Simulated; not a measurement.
# ClO4GeLi, r2SCAN: a self-consistent calculation at fixed positions

Program: an electronic-structure code (development build), plane waves with its own PAW datasets. The cell is a known structure type with other elements put in, at an estimated volume, with no exact symmetry. It was generated, and needn't be a real material.

## Input

Lengths are in Å, energies in eV and positions fractional. Keys for the starting density, mixing and convergence are left out.

```yaml
crystal:
  lattice:
    - [0.03784338, 4.80647595, 0.07332834]
    - [4.83605216, 0.03784338, -0.01452386]
    - [2.44808056, 2.36595351, -3.62728637]
  atoms:
    - { symbol: Cl, position: [0.726878, 0.268995, 0.480624] }
    - { symbol: O, position: [0.490656, 0.353853, 0.665771] }
    - { symbol: O, position: [0.691525, 0.196015, 0.251479] }
    - { symbol: O, position: [0.792736, 0.900833, 0.770904] }
    - { symbol: O, position: [0.053812, 0.566048, 0.21649] }
    - { symbol: Ge, position: [0.98312, 0.001711, 0.984753] }
    - { symbol: Li, position: [0.504686, 0.501725, 0.994468] }
kpoints:
  mp_grid: { grid: [5, 5, 5], shift: [0.0, 0.5, 0.0] }
magnetization:
  spin_polarized: false
scf:
  occupations: { method: fermi_dirac }
  lower_state_search: "off"
hamiltonian:
  pseudopotentials: { kind: paw }
  xc: r2scan
basis:
  ecutwfc: 500
```

## Result

- Free energy: -7851.5881 eV per cell, -1121.6554 eV per atom (its zero depends on the PAW datasets)
- Energy extrapolated to zero smearing: -7851.5760 eV per cell
- Valence electrons: 48
- k-points at the start of the run: 63
- Spin: not polarised

Electrons near each atom are the smooth valence density's integral over a sphere (radii in Å: Cl 1.28, O 0.95, Ge 1.40, Li 1.40). The spheres may overlap, only waves up to 11 Å⁻¹ are summed, and the values aren't ionic charges.

| Atom | Electrons |
|---|---|
| Cl 1 | 10.36 |
| O 2 | 6.30 |
| O 3 | 6.11 |
| O 4 | 5.80 |
| O 5 | 5.89 |
| Ge 6 | 13.31 |
| Li 7 | 3.59 |

Long-wave Fourier components of the smooth valence density, as its integral over the cell times exp(-iG·r), in electrons:

| h k l | d, Å | Re | Im |
|---|---|---|---|
| 1 0 0 | 4.073 | 7.68 | 13.3 |
| 0 1 1 | 4.045 | 7.60 | 12.6 |
| 0 1 0 | 4.021 | 6.51 | -8.09 |
| 1 0 1 | 3.960 | 11.7 | -7.34 |
| 0 0 1 | 3.655 | 7.83 | 0.20 |
| 1 1 1 | 3.436 | 4.37 | 0.89 |
| 1 -1 0 | 3.381 | 5.95 | -0.72 |
| 1 1 0 | 2.525 | 13.7 | 12.9 |
| 1 -1 -1 | 2.515 | 11.5 | -10.9 |
| 1 1 2 | 2.482 | 14.9 | -8.24 |
| 1 -1 1 | 2.451 | 10.2 | 17.0 |
| 0 2 1 | 2.418 | 1.70 | -0.85 |
| 2 0 1 | 2.402 | 2.92 | 2.64 |
| 1 0 -1 | 2.201 | 9.98 | 2.62 |

This state isn't known to be the ground state.
